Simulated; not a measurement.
# NiCrTiFe, revPBE: a self-consistent calculation at fixed positions

Program: an electronic-structure code (development build), plane waves with its own PAW datasets. The cell is a known structure type with other elements put in, at an estimated volume. It was generated, and needn't be a real material.

## Input

Lengths are in Å, energies in eV and positions fractional. Keys for the starting density, mixing and convergence are left out.

```yaml
crystal:
  lattice:
    - [3.58084254, 0.0, 0.0]
    - [0.0, 3.58084254, 0.0]
    - [0.0, 0.0, 3.58084254]
  atoms:
    - { symbol: Ni, position: [0.0, 0.0, 0.0], spin: 1.63, spin_axis: [0.44014, -0.62478, -0.64493] }
    - { symbol: Cr, position: [0.0, 0.5, 0.5], spin: 2.44, spin_axis: [0.19107, -0.07535, 0.97868] }
    - { symbol: Ti, position: [0.5, 0.0, 0.5] }
    - { symbol: Fe, position: [0.5, 0.5, 0.0], spin: 3.26, spin_axis: [-0.63121, 0.70013, -0.33375] }
kpoints:
  mp_grid: { grid: [5, 5, 5], shift: [0.5, 0.5, 0.5] }
magnetization:
  noncollinear: true
  spin_orbit: false
scf:
  occupations: { method: fermi_dirac, width: 0.0467 }
hamiltonian:
  pseudopotentials: { kind: paw }
  xc: revpbe
basis:
  ecutwfc: 420
```

## Result

The moments were held by a constraint that the input above leaves out: spin_locking {"lock_directions": true}.

- Free energy: -16210.8351 eV per cell, -4052.7088 eV per atom (its zero depends on the PAW datasets)
- Energy extrapolated to zero smearing: -16210.8201 eV per cell
- Valence electrons: 60
- k-points at the start of the run: 27
- Spin: spinor wavefunctions
- Total spin moment of the cell: about (-0.5, 0.6, 0.1) μB

Electrons near each atom are the smooth valence density's integral over a sphere (radii in Å: Ni 1.38, Cr 1.40, Ti 1.40, Fe 1.40). The spheres may overlap, only waves up to 11 Å⁻¹ are summed, and the values aren't ionic charges. The spin moments are the program's own, under a smooth weight round each atom that overlaps its neighbours', so an atom can show some of a neighbour's spin and they needn't add up to the total.

| Atom | Electrons | Spin moment (x, y, z), μB |
|---|---|---|
| Ni 1 | 18.16 | 0.01, -0.01, -0.01 |
| Cr 2 | 13.89 | 0.07, -0.03, 0.37 |
| Ti 3 | 11.57 | 0.05, -0.06, 0.01 |
| Fe 4 | 16.20 | -0.66, 0.74, -0.35 |

Long-wave Fourier components of the smooth valence density, as its integral over the cell times exp(-iG·r), in electrons:

| h k l | d, Å | Re | Im |
|---|---|---|---|
| 0 0 1 | 3.581 | 8.41 | 0.00 |
| 0 1 0 | 3.581 | 0.03 | 0.00 |
| 1 0 0 | 3.581 | 4.23 | 0.00 |
| 0 1 1 | 2.532 | 4.11 | 0.00 |
| 0 1 -1 | 2.532 | 4.11 | 0.00 |
| 1 0 1 | 2.532 | 0.17 | 0.00 |
| 1 0 -1 | 2.532 | 0.17 | 0.00 |
| 1 1 0 | 2.532 | 8.11 | 0.00 |
| 1 -1 0 | 2.532 | 8.11 | 0.00 |
| 1 1 1 | 2.067 | 31.1 | 0.00 |
| 1 1 -1 | 2.067 | 31.1 | 0.00 |
| 1 -1 1 | 2.067 | 31.1 | 0.00 |
| 1 -1 -1 | 2.067 | 31.1 | 0.00 |
| 0 0 2 | 1.790 | 26.7 | 0.00 |
